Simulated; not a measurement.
# Ti2Ge2Tb2, a composed functional: a self-consistent calculation at fixed positions

Program: an electronic-structure code (development build), plane waves with its own PAW datasets. The cell is a known structure type with other elements put in, at an estimated volume. It was generated, and needn't be a real material.

## Input

Lengths are in Å, energies in eV and positions fractional. Keys for the starting density, mixing and convergence are left out.

```yaml
crystal:
  lattice:
    - [4.036875, 0.0, 0.0]
    - [0.0, 4.036875, 0.0]
    - [0.0, 0.0, 7.597833]
  atoms:
    - { symbol: Ti, position: [0.75, 0.25, 0.0] }
    - { symbol: Ti, position: [0.25, 0.75, 0.0] }
    - { symbol: Ge, position: [0.25, 0.25, 0.2324] }
    - { symbol: Ge, position: [0.75, 0.75, 0.7676] }
    - { symbol: Tb, position: [0.25, 0.25, 0.6519] }
    - { symbol: Tb, position: [0.75, 0.75, 0.3481] }
kpoints:
  mp_grid: { grid: [3, 3, 1], shift: [0, 0, 0] }
magnetization:
  spin_polarized: false
scf:
  occupations: { method: fermi_dirac }
hamiltonian:
  pseudopotentials: { kind: paw }
  xc: { exchange: pbesol, correlation: pbesol, exx: { coeff: 0.163 } }
basis:
  ecutwfc: 420
```

## Result

The hybrid ran on the mesh above. Its free energy and density were then corrected to a 5×5×3 mesh, by adding the change that a PBEsol run showed between the two meshes.

- Free energy: -33183.5203 eV per cell, -5530.5867 eV per atom (its zero depends on the PAW datasets)
- Valence electrons: 90
- Spin: not polarised

Electrons near each atom are the smooth valence density's integral over a sphere (radii in Å: Ti 1.40, Ge 1.40, Tb 1.40). The spheres may overlap, only waves up to 11 Å⁻¹ are summed, and the values aren't ionic charges.

| Atom | Electrons |
|---|---|
| Ti 1 | 10.95 |
| Ti 2 | 10.95 |
| Ge 3 | 13.23 |
| Ge 4 | 13.23 |
| Tb 5 | 16.80 |
| Tb 6 | 16.80 |

Long-wave Fourier components of the smooth valence density, as its integral over the cell times exp(-iG·r), in electrons:

| h k l | d, Å | Re | Im |
|---|---|---|---|
| 0 0 1 | 7.598 | 4.95 | 0.00 |
| 1 0 0 | 4.037 | 0.04 | 0.00 |
| 0 0 2 | 3.799 | -13.4 | 0.00 |
| 0 1 1 | 3.565 | 0.06 | 0.00 |
| 0 1 -1 | 3.565 | -0.06 | 0.00 |
| 1 0 1 | 3.565 | 0.05 | 0.00 |
| 1 0 -1 | 3.565 | -0.07 | 0.00 |
| 1 1 0 | 2.854 | -27.3 | 0.00 |
| 1 -1 0 | 2.854 | 27.4 | 0.00 |
| 0 1 2 | 2.767 | -24.3 | 0.00 |
| 0 1 -2 | 2.767 | 24.3 | 0.00 |
| 1 0 2 | 2.767 | -24.3 | 0.00 |
| 1 0 -2 | 2.767 | 24.3 | 0.00 |
| 1 1 1 | 2.672 | 23.2 | 0.00 |

A later search on this cell and these settings reached a lower state, so the state above isn't the ground state.
